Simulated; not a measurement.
# Na2SSe3Sb2, PBE with spin-orbit coupling: a self-consistent calculation at fixed positions

Program: an electronic-structure code (development build), plane waves with its own PAW datasets. The cell is a crystal's, with a point defect. It was generated, and needn't be a real material.

## Input

Lengths are in Å, energies in eV and positions fractional. Keys for the starting density, mixing and convergence are left out.

```yaml
crystal:
  lattice:
    - [5.94269, -0.010392, 0.001681]
    - [-0.017647, 5.968, -0.010693]
    - [-2.767324, -2.798209, 5.770616]
  atoms:
    - { symbol: Na, position: [0.393877, 0.636914, 0.777459] }
    - { symbol: Na, position: [0.685091, 0.432043, 0.259305] }
    - { symbol: S, position: [0.355177, 0.17235, 0.750102] }
    - { symbol: Se, position: [0.666547, 0.855315, 0.23241] }
    - { symbol: Sb, position: [0.112464, 0.871835, 0.236893] }
    - { symbol: Sb, position: [0.879668, 0.08595, 0.766107] }
    - { symbol: Se, position: [0.109421, 0.278827, 0.210936] }
    - { symbol: Se, position: [0.898985, 0.654622, 0.743936] }
kpoints:
  mp_grid: { grid: [4, 4, 3], shift: [0.5, 0.5, 0.5] }
magnetization:
  noncollinear: true
  spin_orbit: true
scf:
  occupations: { method: fermi_dirac }
hamiltonian:
  pseudopotentials: { kind: paw_fr }
  xc: pbe
basis:
  ecutwfc: 420
```

## Result

- Free energy: -33260.5572 eV per cell, -4157.5697 eV per atom (its zero depends on the PAW datasets)
- Energy extrapolated to zero smearing: -33260.5564 eV per cell
- Valence electrons: 102
- k-points at the start of the run: 24
- Spin: spinor wavefunctions, with every site's spin moment under 0.01 μB

Electrons near each atom are the smooth valence density's integral over a sphere (radii in Å: Na 1.40, S 1.32, Se 1.40, Sb 1.40). The spheres may overlap, only waves up to 11 Å⁻¹ are summed, and the values aren't ionic charges.

| Atom | Electrons |
|---|---|
| Na 1 | 8.34 |
| Na 2 | 8.37 |
| S 3 | 5.15 |
| Se 4 | 15.05 |
| Sb 5 | 12.97 |
| Sb 6 | 12.97 |
| Se 7 | 15.15 |
| Se 8 | 15.08 |

Long-wave Fourier components of the smooth valence density, as its integral over the cell times exp(-iG·r), in electrons:

| h k l | d, Å | Re | Im |
|---|---|---|---|
| 0 0 1 | 5.766 | 7.71 | -8.99 |
| 0 1 0 | 5.364 | 7.03 | 9.93 |
| 1 0 0 | 5.355 | 20.9 | 10.7 |
| 0 1 -1 | 5.236 | 5.80 | 6.46 |
| 1 0 -1 | 5.208 | 7.26 | -3.67 |
| 1 -1 0 | 4.221 | 17.1 | 6.34 |
| 1 1 -1 | 4.197 | 15.8 | -9.29 |
| 1 1 0 | 3.468 | -3.88 | -4.55 |
| 1 -1 1 | 3.412 | 5.10 | 0.20 |
| 1 -1 -1 | 3.401 | -0.55 | 11.6 |
| 1 1 -2 | 3.323 | 5.24 | -7.12 |
| 1 0 1 | 3.279 | -1.94 | -0.37 |
| 0 1 1 | 3.276 | -3.70 | -7.66 |
| 0 1 -2 | 3.189 | -1.64 | -7.86 |

This state isn't known to be the ground state.
